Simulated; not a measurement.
# B3N6LiSr4, r2SCAN: a self-consistent calculation at fixed positions

Program: an electronic-structure code (development build), plane waves with its own PAW datasets. The cell is strained, with displaced atoms. It was generated, and needn't be a real material.

## Input

Lengths are in Å, energies in eV and positions fractional. Keys for the starting density, mixing and convergence are left out.

```yaml
crystal:
  lattice:
    - [-3.713565, 3.731396, 3.818584]
    - [3.96705, -3.688872, 4.029544]
    - [3.749327, 3.724634, -3.77606]
  atoms:
    - { symbol: B, position: [0.973476, 0.492377, 0.48073] }
    - { symbol: B, position: [0.497455, 0.998167, 0.485039] }
    - { symbol: B, position: [0.509803, 0.49562, 0.001661] }
    - { symbol: "N", position: [0.019162, 0.340449, 0.338375] }
    - { symbol: "N", position: [0.308142, 0.99431, 0.321343] }
    - { symbol: "N", position: [0.977996, 0.656835, 0.67664] }
    - { symbol: "N", position: [0.690452, 0.04143, 0.721832] }
    - { symbol: "N", position: [0.334707, 0.323202, 0.992879] }
    - { symbol: "N", position: [0.691379, 0.66607, 0.981792] }
    - { symbol: Li, position: [0.997357, 0.993883, 0.005223] }
    - { symbol: Sr, position: [0.51502, 0.493969, 0.49428] }
    - { symbol: Sr, position: [0.493153, 0.005764, 0.996113] }
    - { symbol: Sr, position: [0.997522, 0.997056, 0.520776] }
    - { symbol: Sr, position: [0.006524, 0.497354, 0.994072] }
kpoints:
  mp_grid: { grid: [4, 3, 4], shift: [0.0, 0.0, 0.5] }
magnetization:
  spin_polarized: false
scf:
  occupations: { method: methfessel_paxton, width: 0.1494 }
  lower_state_search: "off"
hamiltonian:
  pseudopotentials: { kind: paw }
  xc: r2scan
basis:
  ecutwfc: 500
```

## Result

- Free energy: -17220.1857 eV per cell, -1230.0133 eV per atom (its zero depends on the PAW datasets)
- Energy extrapolated to zero smearing: -17220.1857 eV per cell
- Valence electrons: 82
- k-points at the start of the run: 24
- Spin: not polarised

Electrons near each atom are the smooth valence density's integral over a sphere (radii in Å: B 1.15, N 1.02, Li 1.40, Sr 1.40). The spheres may overlap, only waves up to 11 Å⁻¹ are summed, and the values aren't ionic charges.

| Atom | Electrons |
|---|---|
| B 1 | 4.35 |
| B 2 | 4.09 |
| B 3 | 4.06 |
| N 4 | 5.07 |
| N 5 | 5.10 |
| N 6 | 5.07 |
| N 7 | 4.92 |
| N 8 | 5.11 |
| N 9 | 4.93 |
| Li 10 | 2.58 |
| Sr 11 | 8.04 |
| Sr 12 | 8.03 |
| Sr 13 | 8.01 |
| Sr 14 | 8.06 |

Long-wave Fourier components of the smooth valence density, as the integral over the cell of the density times exp(-iG·r), in electrons:

| h k l | d, Å | Re | Im |
|---|---|---|---|
| 0 1 0 | 5.681 | -0.23 | -1.85 |
| 1 0 0 | 5.430 | 2.13 | 1.17 |
| 0 0 1 | 5.381 | 2.29 | 1.98 |
| 0 1 -1 | 5.372 | 1.33 | -0.65 |
| 1 -1 0 | 5.334 | 0.81 | -3.29 |
| 1 0 -1 | 5.323 | 2.34 | -1.02 |
| 1 1 -1 | 3.918 | -5.15 | 1.67 |
| 1 -1 -1 | 3.852 | -5.15 | 0.40 |
| 1 -1 1 | 3.728 | -5.30 | 0.55 |
| 1 1 0 | 3.251 | -10.7 | 0.07 |
| 0 1 1 | 3.221 | -8.04 | 0.62 |
| 0 2 -1 | 3.215 | -12.7 | -0.90 |
| 1 -2 0 | 3.189 | -11.6 | -0.51 |
| 1 0 1 | 3.137 | -13.0 | 0.66 |

This state isn't known to be the ground state.
